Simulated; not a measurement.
# NaScSe2, a composed functional: a self-consistent calculation at fixed positions

Program: an electronic-structure code (development build), plane waves with its own PAW datasets. The cell is strained, with displaced atoms. It was generated, and needn't be a real material.

## Input

Lengths are in Å, energies in eV and positions fractional. Keys for the starting density, mixing and convergence are left out.

```yaml
crystal:
  lattice:
    - [1.901776, 3.344658, 0.025613]
    - [-1.889304, 3.337457, -0.004651]
    - [0.049146, -2.206052, 6.655359]
  atoms:
    - { symbol: Na, position: [0.002529, 0.027811, 0.007257] }
    - { symbol: Sc, position: [0.493416, 0.499511, 0.508559] }
    - { symbol: Se, position: [0.276279, 0.195541, 0.715313] }
    - { symbol: Se, position: [0.774168, 0.761877, 0.27905] }
kpoints:
  mp_grid: { grid: [6, 6, 3], shift: [0.5, 0.0, 0.0] }
magnetization:
  spin_polarized: false
scf:
  occupations: { method: fermi_dirac }
  lower_state_search: "off"
hamiltonian:
  pseudopotentials: { kind: paw }
  xc: { exchange: { rpw86: 0.16, slater: 0.84 }, correlation: pbe }
basis:
  ecutwfc: 420
```

## Result

- Free energy: -14289.3521 eV per cell, -3572.3380 eV per atom (its zero depends on the PAW datasets)
- Energy extrapolated to zero smearing: -14289.3520 eV per cell
- Valence electrons: 52
- k-points at the start of the run: 54
- Spin: not polarised

Electrons near each atom are the smooth valence density's integral over a sphere (radii in Å: Na 1.40, Sc 1.40, Se 1.40). The spheres may overlap, only waves up to 11 Å⁻¹ are summed, and the values aren't ionic charges.

| Atom | Electrons |
|---|---|
| Na 1 | 8.35 |
| Sc 2 | 9.70 |
| Se 3 | 15.21 |
| Se 4 | 15.15 |

Long-wave Fourier components of the smooth valence density, as its integral over the cell times exp(-iG·r), in electrons:

| h k l | d, Å | Re | Im |
|---|---|---|---|
| 0 0 1 | 6.662 | -7.11 | 0.01 |
| 0 0 2 | 3.331 | -7.76 | -2.13 |
| 1 1 -1 | 3.292 | 0.06 | -1.66 |
| 1 0 0 | 3.267 | 0.01 | -0.38 |
| 0 1 0 | 3.243 | 4.80 | -0.58 |
| 1 1 0 | 3.175 | -8.94 | -0.45 |
| 0 1 -1 | 3.137 | -9.11 | -3.12 |
| 1 0 -1 | 3.120 | -8.36 | 4.69 |
| 1 0 1 | 2.777 | 32.4 | -3.32 |
| 1 1 -2 | 2.769 | 32.4 | -0.97 |
| 0 1 1 | 2.735 | 30.5 | 1.15 |
| 1 1 1 | 2.571 | 8.24 | -1.47 |
| 0 1 -2 | 2.555 | 4.47 | -0.73 |
| 1 0 -2 | 2.525 | 8.33 | -1.82 |

This state isn't known to be the ground state.
